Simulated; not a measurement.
# Tm2S4Rb2, r2SCAN: a self-consistent calculation at fixed positions

Program: an electronic-structure code (development build), plane waves with its own PAW datasets. The cell is a known structure type with other elements put in, at an estimated volume. It was generated, and needn't be a real material.

## Input

Lengths are in Å, energies in eV and positions fractional. Keys for the starting density, mixing and convergence are left out.

```yaml
crystal:
  lattice:
    - [0.0, 6.91581773, 0.0]
    - [-1.99642877, 1.15263662, 7.57585438]
    - [1.99642877, 1.15263662, 7.57585438]
  atoms:
    - { symbol: Tm, position: [0.25, 0.25, 0.25], spin: 2.0 }
    - { symbol: Tm, position: [0.75, 0.75, 0.75], spin: -2.0 }
    - { symbol: S, position: [0.3846, 0.8462, 0.8462] }
    - { symbol: S, position: [0.8846, 0.3462, 0.3462] }
    - { symbol: S, position: [0.1154, 0.6538, 0.6538] }
    - { symbol: S, position: [0.6154, 0.1538, 0.1538] }
    - { symbol: Rb, position: [0.0, 0.0, 0.0] }
    - { symbol: Rb, position: [0.5, 0.5, 0.5] }
kpoints:
  mp_grid: { grid: [3, 5, 5], shift: [0.0, 0.5, 0.5] }
magnetization:
  spin_polarized: true
scf:
  occupations: { method: fermi_dirac }
hamiltonian:
  pseudopotentials: { kind: paw }
  xc: r2scan
basis:
  ecutwfc: 500
```

## Result

- Free energy: -36041.3813 eV per cell, -4505.1727 eV per atom (its zero depends on the PAW datasets)
- Energy extrapolated to zero smearing: -36041.3699 eV per cell
- Valence electrons: 88
- k-points at the start of the run: 38 (the crystal's symmetry wasn't imposed)
- Spin: collinear
- Total spin moment of the cell: about 0.0 μB

Electrons near each atom are the smooth valence density's integral over a sphere (radii in Å: Tm 1.40, S 1.32, Rb 1.40). The spheres may overlap, only waves up to 11 Å⁻¹ are summed, and the values aren't ionic charges. The spin moments are the program's own, from other spheres that don't overlap.

| Atom | Electrons | Spin moment, μB |
|---|---|---|
| Tm 1 | 20.64 | 1.87 |
| Tm 2 | 20.64 | -1.87 |
| S 3 | 5.43 | 0.01 |
| S 4 | 5.43 | -0.01 |
| S 5 | 5.43 | 0.01 |
| S 6 | 5.43 | -0.01 |
| Rb 7 | 7.49 | 0.00 |
| Rb 8 | 7.49 | 0.00 |

Long-wave Fourier components of the smooth valence density, as its integral over the cell times exp(-iG·r), in electrons:

| h k l | d, Å | Re | Im |
|---|---|---|---|
| 0 1 1 | 7.576 | -34.6 | 0.00 |
| 0 2 2 | 3.788 | 34.4 | 0.00 |
| 1 1 0 | 3.419 | -22.0 | 0.00 |
| 1 0 1 | 3.419 | -22.0 | 0.00 |
| 2 0 0 | 3.419 | -22.0 | 0.00 |
| 1 -1 0 | 3.308 | 30.0 | 0.00 |
| 1 0 -1 | 3.308 | 30.0 | 0.00 |
| 2 1 1 | 3.308 | 30.0 | 0.00 |
| 1 2 1 | 2.954 | 48.5 | 0.00 |
| 1 1 2 | 2.954 | 48.4 | 0.00 |
| 2 -1 -1 | 2.954 | 48.5 | 0.00 |
| 1 -2 -1 | 2.752 | -17.1 | 0.00 |
| 1 -1 -2 | 2.752 | -17.0 | 0.00 |
| 2 2 2 | 2.752 | -17.0 | 0.00 |

This state isn't known to be the ground state. An open f shell has many self-consistent states, and a run often ends in a higher one.
